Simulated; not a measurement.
# K2Sn2Sb2, revPBE: a self-consistent calculation at fixed positions

Program: an electronic-structure code (development build), plane waves with its own PAW datasets. The cell is strained, with displaced atoms. It was generated, and needn't be a real material.

## Input

Lengths are in Å, energies in eV and positions fractional. Keys for the starting density, mixing and convergence are left out.

```yaml
crystal:
  lattice:
    - [2.118608, 3.706213, 0.007047]
    - [-2.106531, 3.69924, -0.016377]
    - [0.070762, -0.016272, 12.684426]
  atoms:
    - { symbol: K, position: [0.357479, 0.326537, 0.70145] }
    - { symbol: K, position: [0.663621, 0.667511, 0.195351] }
    - { symbol: Sn, position: [0.989005, 0.999069, 0.994519] }
    - { symbol: Sn, position: [0.993451, 0.003967, 0.504209] }
    - { symbol: Sb, position: [0.312591, 0.319674, 0.388241] }
    - { symbol: Sb, position: [0.667313, 0.63982, 0.889391] }
kpoints:
  mp_grid: { grid: [5, 5, 2], shift: [0.5, 0.0, 0.5] }
magnetization:
  spin_polarized: false
scf:
  occupations: { method: methfessel_paxton, width: 0.0405 }
  lower_state_search: "off"
hamiltonian:
  pseudopotentials: { kind: paw }
  xc: revpbe
basis:
  ecutwfc: 420
```

## Result

- Free energy: -28125.2063 eV per cell, -4687.5344 eV per atom (its zero depends on the PAW datasets)
- Energy extrapolated to zero smearing: -28125.2063 eV per cell
- Valence electrons: 76
- k-points at the start of the run: 25
- Spin: not polarised

Electrons near each atom are the smooth valence density's integral over a sphere (radii in Å: K 1.40, Sn 1.40, Sb 1.40). The spheres may overlap, only waves up to 11 Å⁻¹ are summed, and the values aren't ionic charges.

| Atom | Electrons |
|---|---|
| K 1 | 7.87 |
| K 2 | 7.86 |
| Sn 3 | 12.33 |
| Sn 4 | 12.27 |
| Sb 5 | 13.19 |
| Sb 6 | 13.26 |

Long-wave Fourier components of the smooth valence density, as its integral over the cell times exp(-iG·r), in electrons:

| h k l | d, Å | Re | Im |
|---|---|---|---|
| 0 0 1 | 12.684 | 0.36 | 0.84 |
| 0 0 2 | 6.342 | 16.7 | 16.8 |
| 0 0 3 | 4.228 | -0.22 | 1.35 |
| 1 1 0 | 3.703 | 3.24 | -0.92 |
| 1 0 0 | 3.675 | 3.25 | 0.95 |
| 0 1 0 | 3.664 | 2.46 | -1.66 |
| 1 1 -1 | 3.557 | 1.06 | -18.9 |
| 1 1 1 | 3.552 | 3.37 | -12.7 |
| 1 0 1 | 3.538 | -3.62 | 16.4 |
| 0 1 -1 | 3.531 | -0.48 | 17.2 |
| 1 0 -1 | 3.522 | 1.97 | 17.9 |
| 0 1 1 | 3.510 | -3.17 | 15.8 |
| 1 1 -2 | 3.201 | 17.7 | 6.57 |
| 1 1 2 | 3.194 | 20.9 | -6.62 |

This state isn't known to be the ground state.
